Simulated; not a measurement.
# La4CuLiO8, PBE: a self-consistent calculation at fixed positions

Program: an electronic-structure code (development build), plane waves with its own PAW datasets. The cell is strained, with displaced atoms. It was generated, and needn't be a real material.

## Input

Lengths are in Å, energies in eV and positions fractional. Keys for the starting density, mixing and convergence are left out.

```yaml
crystal:
  lattice:
    - [-4.96512, 0.045072, -0.009145]
    - [0.045066, -5.04884, 0.08775]
    - [-0.01108, 2.414511, 6.74189]
  atoms:
    - { symbol: La, position: [0.01491, 0.335655, 0.70936] }
    - { symbol: La, position: [0.998051, 0.649984, 0.288921] }
    - { symbol: La, position: [0.463489, 0.857119, 0.72233] }
    - { symbol: La, position: [0.515113, 0.138995, 0.281859] }
    - { symbol: Cu, position: [0.995536, 0.980146, 0.984459] }
    - { symbol: Li, position: [0.515745, 0.531912, 0.029887] }
    - { symbol: O, position: [0.699709, 0.761537, 0.980373] }
    - { symbol: O, position: [0.26149, 0.225232, 0.975027] }
    - { symbol: O, position: [0.734538, 0.275405, 0.008366] }
    - { symbol: O, position: [0.254409, 0.77674, 0.014957] }
    - { symbol: O, position: [0.006915, 0.163405, 0.369949] }
    - { symbol: O, position: [0.039261, 0.847201, 0.620256] }
    - { symbol: O, position: [0.504694, 0.687627, 0.365772] }
    - { symbol: O, position: [0.515878, 0.32278, 0.667595] }
kpoints:
  mp_grid: { grid: [4, 4, 3], shift: [0.5, 0.0, 0.5] }
magnetization:
  spin_polarized: false
scf:
  occupations: { method: fermi_dirac }
  lower_state_search: "off"
hamiltonian:
  pseudopotentials: { kind: paw }
  xc: pbe
basis:
  ecutwfc: 420
```

## Result

- Free energy: -36384.9075 eV per cell, -2598.9220 eV per atom (its zero depends on the PAW datasets)
- Energy extrapolated to zero smearing: -36384.9037 eV per cell
- Valence electrons: 114
- k-points at the start of the run: 24
- Spin: not polarised

Electrons near each atom are the smooth valence density's integral over a sphere (radii in Å: La 1.40, Cu 1.40, Li 1.40, O 0.95). The spheres may overlap, only waves up to 11 Å⁻¹ are summed, and the values aren't ionic charges.

| Atom | Electrons |
|---|---|
| La 1 | 8.37 |
| La 2 | 8.33 |
| La 3 | 8.47 |
| La 4 | 8.29 |
| Cu 5 | 20.29 |
| Li 6 | 5.98 |
| O 7 | 5.77 |
| O 8 | 5.73 |
| O 9 | 5.69 |
| O 10 | 5.79 |
| O 11 | 5.70 |
| O 12 | 5.76 |
| O 13 | 5.68 |
| O 14 | 5.65 |

Long-wave Fourier components of the smooth valence density, as the integral over the cell of the density times exp(-iG·r), in electrons:

| h k l | d, Å | Re | Im |
|---|---|---|---|
| 0 0 1 | 6.783 | 20.8 | 2.55 |
| 1 0 0 | 4.965 | 11.6 | -1.97 |
| 0 1 0 | 4.782 | 18.2 | 2.28 |
| 0 1 -1 | 4.679 | 11.5 | -0.30 |
| 1 0 -1 | 4.012 | 6.31 | 0.69 |
| 1 0 1 | 4.000 | 12.1 | 2.25 |
| 1 -1 0 | 3.476 | 12.5 | -3.07 |
| 1 -1 1 | 3.432 | 12.7 | 0.06 |
| 0 1 1 | 3.425 | 14.9 | 3.49 |
| 1 1 0 | 3.413 | 16.6 | -3.15 |
| 0 0 2 | 3.391 | 14.9 | 4.19 |
| 1 1 -1 | 3.379 | 9.11 | -0.97 |
| 0 1 -2 | 3.313 | 14.9 | 0.83 |
| 1 -1 -1 | 2.839 | 11.4 | -4.70 |

This state isn't known to be the ground state.
